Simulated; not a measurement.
# WNi4, PBE: a self-consistent calculation at fixed positions

Program: an electronic-structure code (development build), plane waves with its own PAW datasets. The cell is a known structure type with other elements put in, then strained and with its atoms displaced. It was generated, and needn't be a real material.

## Input

Lengths are in Å, energies in eV and positions fractional. Keys for the starting density, mixing and convergence are left out.

```yaml
crystal:
  lattice:
    - [0.002618, 0.015657, 3.627049]
    - [2.933225, -2.922177, 1.803061]
    - [2.907519, 2.899089, -1.798859]
  atoms:
    - { symbol: W, position: [0.002697, 0.019597, 0.985756] }
    - { symbol: Ni, position: [0.391807, 0.804707, 0.622404] }
    - { symbol: Ni, position: [0.236934, 0.367371, 0.838657] }
    - { symbol: Ni, position: [0.589206, 0.183457, 0.404447] }
    - { symbol: Ni, position: [0.813145, 0.576475, 0.205441] }
kpoints:
  mp_grid: { grid: [6, 4, 5], shift: [0.5, 0.0, 0.0] }
magnetization:
  spin_polarized: false
scf:
  occupations: { method: fermi_dirac }
  lower_state_search: "off"
hamiltonian:
  pseudopotentials: { kind: paw }
  xc: pbe
basis:
  ecutwfc: 420
```

## Result

- Free energy: -33743.8050 eV per cell, -6748.7610 eV per atom (its zero depends on the PAW datasets)
- Energy extrapolated to zero smearing: -33743.7264 eV per cell
- Valence electrons: 86
- k-points at the start of the run: 60
- Spin: not polarised

Electrons near each atom are the smooth valence density's integral over a sphere (radii in Å: W 1.40, Ni 1.38). The spheres may overlap, only waves up to 11 Å⁻¹ are summed, and the values aren't ionic charges.

| Atom | Electrons |
|---|---|
| W 1 | 12.61 |
| Ni 2 | 17.91 |
| Ni 3 | 18.10 |
| Ni 4 | 17.98 |
| Ni 5 | 17.86 |

Long-wave Fourier components of the smooth valence density, as the integral over the cell of the density times exp(-iG·r), in electrons:

| h k l | d, Å | Re | Im |
|---|---|---|---|
| 0 1 0 | 4.145 | -2.88 | -5.07 |
| 0 0 1 | 4.112 | -1.68 | 1.15 |
| 1 0 0 | 3.093 | -8.45 | -2.49 |
| 1 1 0 | 3.083 | -7.62 | -0.85 |
| 1 0 -1 | 3.079 | -7.20 | 0.66 |
| 1 1 -1 | 3.069 | -7.47 | -4.61 |
| 0 1 1 | 2.920 | -10.1 | 1.13 |
| 0 1 -1 | 2.918 | -7.64 | -7.90 |
| 1 -1 0 | 2.130 | -5.73 | -2.90 |
| 1 -1 -1 | 2.126 | 47.5 | -1.86 |
| 1 0 1 | 2.123 | 46.8 | -6.51 |
| 1 2 0 | 2.121 | 47.1 | 6.04 |
| 1 1 1 | 2.120 | -5.53 | 2.19 |
| 1 2 -1 | 2.116 | -6.15 | -2.77 |

This state isn't known to be the ground state. Spin polarisation was switched off, and a magnetic state may lie much lower.
